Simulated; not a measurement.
# Os2B2Tm, a composed functional: a self-consistent calculation at fixed positions

Program: an electronic-structure code (development build), plane waves with its own PAW datasets. The cell is a known structure type with other elements put in, at an estimated volume. It was generated, and needn't be a real material.

## Input

Lengths are in Å, energies in eV and positions fractional. Keys for the starting density, mixing and convergence are left out.

```yaml
crystal:
  lattice:
    - [0.0, 3.619521, 0.0]
    - [3.619521, 0.0, 0.0]
    - [1.809761, 1.809761, -4.820868]
  atoms:
    - { symbol: Os, position: [0.75, 0.25, 0.5] }
    - { symbol: Os, position: [0.25, 0.75, 0.5] }
    - { symbol: B, position: [0.375, 0.375, 0.25] }
    - { symbol: B, position: [0.625, 0.625, 0.75] }
    - { symbol: Tm, position: [0.0, 0.0, 0.0] }
kpoints:
  mp_grid: { grid: [5, 5, 4], shift: [0.5, 0.5, 0.5] }
magnetization:
  spin_polarized: false
scf:
  occupations: { method: gaussian, width: 0.0224 }
  lower_state_search: "off"
hamiltonian:
  pseudopotentials: { kind: paw }
  xc: { exchange: rpw86, correlation: pbe }
basis:
  ecutwfc: 420
```

## Result

- Free energy: -36217.0197 eV per cell, -7243.4039 eV per atom (its zero depends on the PAW datasets)
- Energy extrapolated to zero smearing: -36217.0172 eV per cell
- Valence electrons: 61
- k-points at the start of the run: 30
- Spin: not polarised

Electrons near each atom are the smooth valence density's integral over a sphere (radii in Å: Os 1.40, B 1.15, Tm 1.40). The spheres may overlap, only waves up to 11 Å⁻¹ are summed, and the values aren't ionic charges.

| Atom | Electrons |
|---|---|
| Os 1 | 15.56 |
| Os 2 | 15.56 |
| B 3 | 3.19 |
| B 4 | 3.19 |
| Tm 5 | 21.06 |

Long-wave Fourier components of the smooth valence density, as its integral over the cell times exp(-iG·r), in electrons:

| h k l | d, Å | Re | Im |
|---|---|---|---|
| 0 0 1 | 4.821 | -5.96 | 0.00 |
| 0 1 0 | 3.389 | 14.5 | 0.00 |
| 0 1 1 | 3.389 | 14.5 | 0.00 |
| 1 0 0 | 3.389 | 14.5 | 0.00 |
| 1 0 1 | 3.389 | 14.5 | 0.00 |
| 1 1 1 | 2.559 | 1.30 | 0.00 |
| 1 -1 0 | 2.559 | 1.30 | 0.00 |
| 0 0 2 | 2.410 | 25.5 | 0.00 |
| 0 1 2 | 2.403 | 14.9 | 0.00 |
| 0 1 -1 | 2.403 | 14.9 | 0.00 |
| 1 0 2 | 2.403 | 14.9 | 0.00 |
| 1 0 -1 | 2.403 | 14.9 | 0.00 |
| 1 1 0 | 2.261 | 25.5 | 0.00 |
| 1 1 2 | 2.261 | 25.5 | 0.00 |

This state isn't known to be the ground state.
